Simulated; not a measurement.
# Ca3Ti3O9, a composed functional: a self-consistent calculation at fixed positions

Program: an electronic-structure code (development build), plane waves with its own PAW datasets. The cell is a slab in vacuum. It was generated, and needn't be a real material.

## Input

Lengths are in Å, energies in eV and positions fractional. Keys for the starting density, mixing and convergence are left out.

```yaml
crystal:
  lattice:
    - [3.774781, 0.0, 0.0]
    - [-0.153844, -3.694086, 0.0]
    - [0.0, 0.0, 26.57436248]
  atoms:
    - { symbol: Ca, position: [0.949486, 0.993424, 0.39336117] }
    - { symbol: Ca, position: [0.964058, 0.996542, 0.53944294] }
    - { symbol: Ca, position: [0.962862, 0.02169, 0.67899133] }
    - { symbol: Ti, position: [0.518363, 0.529305, 0.31985716] }
    - { symbol: Ti, position: [0.487313, 0.512916, 0.4667269] }
    - { symbol: Ti, position: [0.50341, 0.526612, 0.60929063] }
    - { symbol: O, position: [0.519724, 0.992375, 0.32297512] }
    - { symbol: O, position: [0.516504, 0.999076, 0.46475349] }
    - { symbol: O, position: [0.491735, 0.035367, 0.61077786] }
    - { symbol: O, position: [0.993159, 0.461468, 0.32355262] }
    - { symbol: O, position: [0.946894, 0.532906, 0.46573802] }
    - { symbol: O, position: [0.001652, 0.535649, 0.61011513] }
    - { symbol: O, position: [0.517892, 0.525001, 0.39345684] }
    - { symbol: O, position: [0.483739, 0.513452, 0.53960906] }
    - { symbol: O, position: [0.484656, 0.5217, 0.68014285] }
kpoints:
  mp_grid: { grid: [5, 5, 1], shift: [0.5, 0.5, 0.0] }
magnetization:
  spin_polarized: false
scf:
  occupations: { method: fermi_dirac, width: 0.069 }
  lower_state_search: "off"
hamiltonian:
  pseudopotentials: { kind: paw }
  xc:
    exchange: { pbe: { weight: 1.0, kappa: 0.896, mu: 0.1493 } }
    correlation: pbesol
efield:
  axis: 3
  dipole_correction: true
basis:
  ecutwfc: 420
```

## Result

- Free energy: -17942.6142 eV per cell, -1196.1743 eV per atom (its zero depends on the PAW datasets)
- Energy extrapolated to zero smearing: -17942.6142 eV per cell
- Valence electrons: 120
- k-points at the start of the run: 13
- Spin: not polarised

Electrons near each atom are the smooth valence density's integral over a sphere (radii in Å: Ca 1.40, Ti 1.40, O 0.95). The spheres may overlap, only waves up to 11 Å⁻¹ are summed, and the values aren't ionic charges.

| Atom | Electrons |
|---|---|
| Ca 1 | 8.51 |
| Ca 2 | 8.45 |
| Ca 3 | 8.39 |
| Ti 4 | 12.48 |
| Ti 5 | 12.94 |
| Ti 6 | 13.06 |
| O 7 | 5.80 |
| O 8 | 5.82 |
| O 9 | 5.83 |
| O 10 | 5.73 |
| O 11 | 5.82 |
| O 12 | 5.80 |
| O 13 | 5.74 |
| O 14 | 5.79 |
| O 15 | 5.64 |

Long-wave Fourier components of the smooth valence density, as its integral over the cell times exp(-iG·r), in electrons:

| h k l | d, Å | Re | Im |
|---|---|---|---|
| 0 0 1 | 26.574 | -86.8 | -2.98 |
| 0 0 2 | 13.287 | 18.6 | 0.72 |
| 0 0 3 | 8.858 | 25.0 | 4.41 |
| 0 0 4 | 6.644 | -19.0 | -4.51 |
| 0 0 5 | 5.315 | -8.40 | -4.23 |
| 0 0 6 | 4.429 | 17.2 | 16.0 |
| 0 0 7 | 3.796 | -1.14 | -20.5 |
| 1 0 0 | 3.772 | -21.3 | 7.91 |
| 1 0 1 | 3.734 | 17.9 | -1.27 |
| 1 0 -1 | 3.734 | 12.8 | -10.1 |
| 0 1 0 | 3.694 | -19.8 | 5.18 |
| 0 1 1 | 3.659 | 15.0 | -0.22 |
| 0 1 -1 | 3.659 | 13.6 | -8.40 |
| 1 0 2 | 3.628 | -6.84 | -0.99 |

This state isn't known to be the ground state.
